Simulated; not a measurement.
# Rb2CrKF6, a composed functional: a self-consistent calculation at fixed positions

Program: an electronic-structure code (development build), plane waves with its own PAW datasets. The cell is a known structure type with other elements put in, at an estimated volume. It was generated, and needn't be a real material.

## Input

Lengths are in Å, energies in eV and positions fractional. Keys for the starting density, mixing and convergence are left out.

```yaml
crystal:
  lattice:
    - [0.0, 4.51512617, 4.51512617]
    - [4.51512617, 0.0, 4.51512617]
    - [4.51512617, 4.51512617, 0.0]
  atoms:
    - { symbol: Rb, position: [0.25, 0.25, 0.25] }
    - { symbol: Rb, position: [0.75, 0.75, 0.75] }
    - { symbol: Cr, position: [0.0, 0.0, 0.0] }
    - { symbol: K, position: [0.5, 0.5, 0.5] }
    - { symbol: F, position: [0.784, 0.216, 0.216] }
    - { symbol: F, position: [0.216, 0.784, 0.216] }
    - { symbol: F, position: [0.216, 0.784, 0.784] }
    - { symbol: F, position: [0.784, 0.216, 0.784] }
    - { symbol: F, position: [0.216, 0.216, 0.784] }
    - { symbol: F, position: [0.784, 0.784, 0.216] }
kpoints:
  mp_grid: { grid: [4, 4, 4], shift: [0.0, 0.0, 0.0] }
magnetization:
  spin_polarized: false
scf:
  occupations: { method: fermi_dirac }
  lower_state_search: "off"
hamiltonian:
  pseudopotentials: { kind: paw }
  xc: { exchange: r2scan, correlation: pbesol }
basis:
  ecutwfc: 500
```

## Result

- Free energy: -16380.3176 eV per cell, -1638.0318 eV per atom (its zero depends on the PAW datasets)
- Energy extrapolated to zero smearing: -16380.1110 eV per cell
- Valence electrons: 83
- k-points at the start of the run: 8
- Spin: not polarised

Electrons near each atom are the smooth valence density's integral over a sphere (radii in Å: Rb 1.40, Cr 1.40, K 1.40, F 0.96). The spheres may overlap, only waves up to 11 Å⁻¹ are summed, and the values aren't ionic charges.

| Atom | Electrons |
|---|---|
| Rb 1 | 7.45 |
| Rb 2 | 7.45 |
| Cr 3 | 13.93 |
| K 4 | 7.90 |
| F 5 | 6.75 |
| F 6 | 6.75 |
| F 7 | 6.75 |
| F 8 | 6.75 |
| F 9 | 6.75 |
| F 10 | 6.75 |

Long-wave Fourier components of the smooth valence density, as its integral over the cell times exp(-iG·r), in electrons:

| h k l | d, Å | Re | Im |
|---|---|---|---|
| 0 0 1 | 5.214 | 13.0 | 0.00 |
| 0 1 0 | 5.214 | 13.0 | 0.00 |
| 1 0 0 | 5.214 | 13.0 | 0.00 |
| 1 1 1 | 5.214 | 13.0 | 0.00 |
| 0 1 1 | 4.515 | 19.7 | 0.00 |
| 1 0 1 | 4.515 | 19.7 | 0.00 |
| 1 1 0 | 4.515 | 19.7 | 0.00 |
| 0 1 -1 | 3.193 | 14.5 | 0.00 |
| 1 0 -1 | 3.193 | 14.5 | 0.00 |
| 1 1 2 | 3.193 | 14.5 | 0.00 |
| 1 -1 0 | 3.193 | 14.5 | 0.00 |
| 1 2 1 | 3.193 | 14.5 | 0.00 |
| 2 1 1 | 3.193 | 14.5 | 0.00 |
| 0 1 2 | 2.723 | 2.16 | 0.00 |

This state isn't known to be the ground state.
